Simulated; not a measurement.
# Tl3Pd3Gd3, PBEsol: a self-consistent calculation at fixed positions

Program: an electronic-structure code (development build), plane waves with its own PAW datasets. The cell is a slab in vacuum. It was generated, and needn't be a real material.

## Input

Lengths are in Å, energies in eV and positions fractional. Keys for the starting density, mixing and convergence are left out.

```yaml
crystal:
  lattice:
    - [7.732987, 0.0, 0.0]
    - [-0.022231, 3.831688, 0.0]
    - [0.0, 0.0, 17.180241]
  atoms:
    - { symbol: Tl, position: [0.034, 0.995678, 0.258435] }
    - { symbol: Tl, position: [0.075098, 0.91513, 0.059994] }
    - { symbol: Tl, position: [0.365228, 0.933593, 0.153994] }
    - { symbol: Pd, position: [0.204049, 0.442436, 0.14436] }
    - { symbol: Pd, position: [0.717872, 0.04323, 0.291801] }
    - { symbol: Pd, position: [0.688104, 0.959577, 0.021385] }
    - { symbol: Gd, position: [0.868594, 0.482955, 0.378481] }
    - { symbol: Gd, position: [0.414561, 0.555256, 0.320944] }
    - { symbol: Gd, position: [0.758619, 0.487458, 0.171605] }
kpoints:
  mp_grid: { grid: [3, 5, 1], shift: [0.0, 0.5, 0.0] }
magnetization:
  spin_polarized: false
scf:
  occupations: { method: fermi_dirac }
  lower_state_search: "off"
hamiltonian:
  pseudopotentials: { kind: paw }
  xc: pbesol
basis:
  ecutwfc: 420
```

## Result

- Free energy: -82266.7708 eV per cell, -9140.7523 eV per atom (its zero depends on the PAW datasets)
- Energy extrapolated to zero smearing: -82265.4016 eV per cell
- Valence electrons: 147
- k-points at the start of the run: 8
- Spin: not polarised

Electrons near each atom are the smooth valence density's integral over a sphere (radii in Å: Tl 1.40, Pd 1.40, Gd 1.40). The spheres may overlap, only waves up to 11 Å⁻¹ are summed, and the values aren't ionic charges.

| Atom | Electrons |
|---|---|
| Tl 1 | 11.52 |
| Tl 2 | 11.40 |
| Tl 3 | 11.82 |
| Pd 4 | 17.90 |
| Pd 5 | 17.60 |
| Pd 6 | 16.97 |
| Gd 7 | 16.01 |
| Gd 8 | 15.80 |
| Gd 9 | 15.86 |

Long-wave Fourier components of the smooth valence density, as the integral over the cell of the density times exp(-iG·r), in electrons:

| h k l | d, Å | Re | Im |
|---|---|---|---|
| 0 0 1 | 17.180 | 30.4 | -105 |
| 0 0 2 | 8.590 | -28.8 | -14.8 |
| 1 0 0 | 7.733 | 6.99 | 19.4 |
| 1 0 1 | 7.051 | 9.35 | -9.90 |
| 1 0 -1 | 7.051 | -8.07 | -1.49 |
| 1 0 2 | 5.747 | -18.9 | -0.68 |
| 1 0 -2 | 5.747 | 24.8 | 6.55 |
| 0 0 3 | 5.727 | 17.1 | -9.48 |
| 1 0 3 | 4.602 | -11.9 | 18.8 |
| 1 0 -3 | 4.602 | 0.54 | 35.3 |
| 0 0 4 | 4.295 | -11.8 | -18.2 |
| 2 0 0 | 3.866 | -29.6 | 0.41 |
| 0 1 0 | 3.832 | 0.82 | 4.88 |
| 2 0 1 | 3.772 | -9.25 | -6.93 |

This state isn't known to be the ground state. Spin polarisation was switched off, and a magnetic state may lie much lower.
